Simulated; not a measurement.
# KCd4P3, PBE: a self-consistent calculation at fixed positions

Program: an electronic-structure code (development build), plane waves with its own PAW datasets. The cell is strained, with displaced atoms. It was generated, and needn't be a real material.

## Input

Lengths are in Å, energies in eV and positions fractional. Keys for the starting density, mixing and convergence are left out.

```yaml
crystal:
  lattice:
    - [4.218406, 0.016631, -0.00018]
    - [-2.0948, 3.823637, -0.054833]
    - [-2.104889, 1.097194, 11.874022]
  atoms:
    - { symbol: K, position: [0.4699, 0.454856, 0.516701] }
    - { symbol: Cd, position: [0.10018, 0.919507, 0.287007] }
    - { symbol: Cd, position: [0.907139, 0.111546, 0.714244] }
    - { symbol: Cd, position: [0.248444, 0.672223, 0.890768] }
    - { symbol: Cd, position: [0.6487, 0.310383, 0.095005] }
    - { symbol: P, position: [0.244192, 0.739842, 0.687971] }
    - { symbol: P, position: [0.766107, 0.173667, 0.33077] }
    - { symbol: P, position: [0.020794, 0.984335, 0.012233] }
kpoints:
  mp_grid: { grid: [5, 5, 2], shift: [0.5, 0.0, 0.0] }
magnetization:
  spin_polarized: false
scf:
  occupations: { method: fermi_dirac }
  lower_state_search: "off"
hamiltonian:
  pseudopotentials: { kind: paw }
  xc: pbe
basis:
  ecutwfc: 420
```

## Result

- Free energy: -36823.4269 eV per cell, -4602.9284 eV per atom (its zero depends on the PAW datasets)
- Energy extrapolated to zero smearing: -36823.4229 eV per cell
- Valence electrons: 104
- k-points at the start of the run: 26
- Spin: not polarised

Electrons near each atom are the smooth valence density's integral over a sphere (radii in Å: K 1.40, Cd 1.40, P 1.39). The spheres may overlap, only waves up to 11 Å⁻¹ are summed, and the values aren't ionic charges.

| Atom | Electrons |
|---|---|
| K 1 | 7.89 |
| Cd 2 | 18.88 |
| Cd 3 | 18.88 |
| Cd 4 | 18.74 |
| Cd 5 | 18.73 |
| P 6 | 4.69 |
| P 7 | 4.57 |
| P 8 | 4.43 |

Long-wave Fourier components of the smooth valence density, as its integral over the cell times exp(-iG·r), in electrons:

| h k l | d, Å | Re | Im |
|---|---|---|---|
| 0 0 1 | 11.889 | 14.4 | 2.13 |
| 0 0 2 | 5.944 | -15.6 | -0.35 |
| 0 0 3 | 3.963 | 11.6 | -1.39 |
| 0 1 0 | 3.821 | 10.3 | -4.27 |
| 0 1 1 | 3.723 | -12.1 | -3.76 |
| 1 0 0 | 3.682 | 13.1 | -5.02 |
| 1 -1 -1 | 3.659 | 17.1 | 0.04 |
| 1 0 -1 | 3.640 | -9.14 | -5.55 |
| 1 -1 0 | 3.617 | -7.05 | -4.69 |
| 0 1 -1 | 3.557 | -4.14 | 6.01 |
| 1 0 1 | 3.406 | -0.90 | 3.58 |
| 1 -1 -2 | 3.388 | 3.09 | 0.30 |
| 0 1 2 | 3.335 | -56.7 | -1.22 |
| 1 0 -2 | 3.308 | -55.6 | -8.00 |

This state isn't known to be the ground state.
